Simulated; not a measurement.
# Cd8Sn5P4, PBE: a self-consistent calculation at fixed positions

Program: an electronic-structure code (development build), plane waves with its own PAW datasets. The system is an isolated atom, molecule or cluster in a periodic box.

## Input

Lengths are in Å, energies in eV and positions fractional. Keys for the starting density, mixing and convergence are left out.

```yaml
crystal:
  lattice:
    - [18.417863, 0.0, 0.0]
    - [0.0, 18.827215, 0.0]
    - [0.0, 0.0, 18.543614]
  atoms:
    - { symbol: Cd, position: [0.512508846, 0.4068945, 0.707224597] }
    - { symbol: Sn, position: [0.705225631, 0.440274409, 0.582827933] }
    - { symbol: Sn, position: [0.35383506, 0.340215639, 0.436096023] }
    - { symbol: P, position: [0.494682173, 0.370670713, 0.446783593] }
    - { symbol: P, position: [0.428512281, 0.587436234, 0.422656371] }
    - { symbol: Cd, position: [0.542805225, 0.381206982, 0.315557486] }
    - { symbol: Sn, position: [0.497555483, 0.49819315, 0.502154379] }
    - { symbol: Sn, position: [0.453654219, 0.620793475, 0.682048992] }
    - { symbol: P, position: [0.634800531, 0.537922102, 0.50919736] }
    - { symbol: P, position: [0.446670178, 0.491001888, 0.627688967] }
    - { symbol: Cd, position: [0.564074495, 0.288365225, 0.520988824] }
    - { symbol: Cd, position: [0.643717432, 0.655557112, 0.568183024] }
    - { symbol: Cd, position: [0.294774369, 0.557366882, 0.417528756] }
    - { symbol: Cd, position: [0.313578422, 0.458258931, 0.624425392] }
    - { symbol: Sn, position: [0.49024421, 0.595123232, 0.292775403] }
    - { symbol: Cd, position: [0.688756686, 0.535881914, 0.38172252] }
    - { symbol: Cd, position: [0.440070733, 0.711634775, 0.484626351] }
kpoints:
  mp_grid: { grid: [1, 1, 1], shift: [0.0, 0.0, 0.0] }
magnetization:
  spin_polarized: false
scf:
  occupations: { method: fermi_dirac }
  lower_state_search: "off"
hamiltonian:
  pseudopotentials: { kind: paw }
  xc: pbe
basis:
  ecutwfc: 420
```

## Result

- Free energy: -99165.2791 eV per cell, -5833.2517 eV per atom (its zero depends on the PAW datasets)
- Energy extrapolated to zero smearing: -99165.0953 eV per cell
- Valence electrons: 250
- k-points at the start of the run: 1
- Spin: not polarised

Electrons near each atom are the smooth valence density's integral over a sphere (radii in Å: Cd 1.40, Sn 1.40, P 1.39). The spheres may overlap, only waves up to 11 Å⁻¹ are summed, and the values aren't ionic charges.

| Atom | Electrons |
|---|---|
| Cd 1 | 18.65 |
| Sn 2 | 12.01 |
| Sn 3 | 12.00 |
| P 4 | 4.47 |
| P 5 | 4.43 |
| Cd 6 | 18.62 |
| Sn 7 | 12.29 |
| Sn 8 | 12.01 |
| P 9 | 4.46 |
| P 10 | 4.53 |
| Cd 11 | 18.66 |
| Cd 12 | 18.65 |
| Cd 13 | 18.64 |
| Cd 14 | 18.63 |
| Sn 15 | 12.00 |
| Cd 16 | 18.62 |
| Cd 17 | 18.60 |

Long-wave Fourier components of the smooth valence density, as its integral over the cell times exp(-iG·r), in electrons:

| h k l | d, Å | Re | Im |
|---|---|---|---|
| 0 1 0 | 18.827 | -181 | -1.43 |
| 0 0 1 | 18.544 | -181 | 1.46 |
| 1 0 0 | 18.418 | -178 | 1.03 |
| 0 1 1 | 13.211 | 128 | -4.06 |
| 0 1 -1 | 13.211 | 122 | -2.06 |
| 1 1 0 | 13.166 | 124 | 5.29 |
| 1 -1 0 | 13.166 | 118 | -3.52 |
| 1 0 1 | 13.068 | 126 | -3.28 |
| 1 0 -1 | 13.068 | 120 | 1.46 |
| 1 1 1 | 10.735 | -85.4 | -1.95 |
| 1 1 -1 | 10.735 | -72.2 | 1.20 |
| 1 -1 1 | 10.735 | -85.5 | 5.35 |
| 1 -1 -1 | 10.735 | -68.9 | -7.01 |
| 0 2 0 | 9.414 | 48.9 | 2.45 |

This state isn't known to be the ground state.
